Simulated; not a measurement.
# Cl2Sn2B2, r2SCAN: a self-consistent calculation at fixed positions

Program: an electronic-structure code (development build), plane waves with its own PAW datasets. The cell is a known structure type with other elements put in, then strained and with its atoms displaced. It was generated, and needn't be a real material.

## Input

Lengths are in Å, energies in eV and positions fractional. Keys for the starting density, mixing and convergence are left out.

```yaml
crystal:
  lattice:
    - [3.993426, 0.153171, 0.005938]
    - [0.153171, 3.745921, 0.07433]
    - [0.00996, 0.124661, 6.592865]
  atoms:
    - { symbol: Cl, position: [0.191602, 0.25184, 0.632963] }
    - { symbol: Cl, position: [0.778426, 0.720717, 0.429967] }
    - { symbol: Sn, position: [0.224144, 0.2134, 0.195673] }
    - { symbol: Sn, position: [0.730329, 0.660297, 0.825593] }
    - { symbol: B, position: [0.284123, 0.707754, 0.02824] }
    - { symbol: B, position: [0.721557, 0.206718, 0.971492] }
kpoints:
  mp_grid: { grid: [5, 5, 3], shift: [0.0, 0.0, 0.0] }
magnetization:
  spin_polarized: false
scf:
  occupations: { method: fermi_dirac }
  lower_state_search: "off"
hamiltonian:
  pseudopotentials: { kind: paw }
  xc: r2scan
basis:
  ecutwfc: 500
```

## Result

- Free energy: -14552.2016 eV per cell, -2425.3669 eV per atom (its zero depends on the PAW datasets)
- Energy extrapolated to zero smearing: -14552.1804 eV per cell
- Valence electrons: 48
- k-points at the start of the run: 38
- Spin: not polarised

Electrons near each atom are the smooth valence density's integral over a sphere (radii in Å: Cl 1.28, Sn 1.40, B 1.15). The spheres may overlap, only waves up to 11 Å⁻¹ are summed, and the values aren't ionic charges.

| Atom | Electrons |
|---|---|
| Cl 1 | 6.30 |
| Cl 2 | 6.27 |
| Sn 3 | 12.36 |
| Sn 4 | 12.62 |
| B 5 | 2.77 |
| B 6 | 2.88 |

Long-wave Fourier components of the smooth valence density, as its integral over the cell times exp(-iG·r), in electrons:

| h k l | d, Å | Re | Im |
|---|---|---|---|
| 0 0 1 | 6.589 | 5.05 | 1.28 |
| 1 0 0 | 3.984 | 2.19 | 0.29 |
| 0 1 0 | 3.735 | -3.78 | -1.33 |
| 1 0 1 | 3.410 | -14.5 | -1.49 |
| 1 0 -1 | 3.408 | 9.94 | 1.59 |
| 0 1 1 | 3.305 | -10.2 | -5.93 |
| 0 0 2 | 3.295 | -6.70 | 0.71 |
| 0 1 -1 | 3.197 | 8.38 | 5.11 |
| 1 1 0 | 2.839 | -16.9 | -8.37 |
| 1 1 1 | 2.636 | 3.74 | -1.33 |
| 1 -1 0 | 2.623 | 16.8 | -2.85 |
| 1 1 -1 | 2.580 | -0.64 | -2.39 |
| 1 0 2 | 2.540 | -15.9 | 1.24 |
| 1 0 -2 | 2.538 | 14.8 | 5.33 |

This state isn't known to be the ground state.
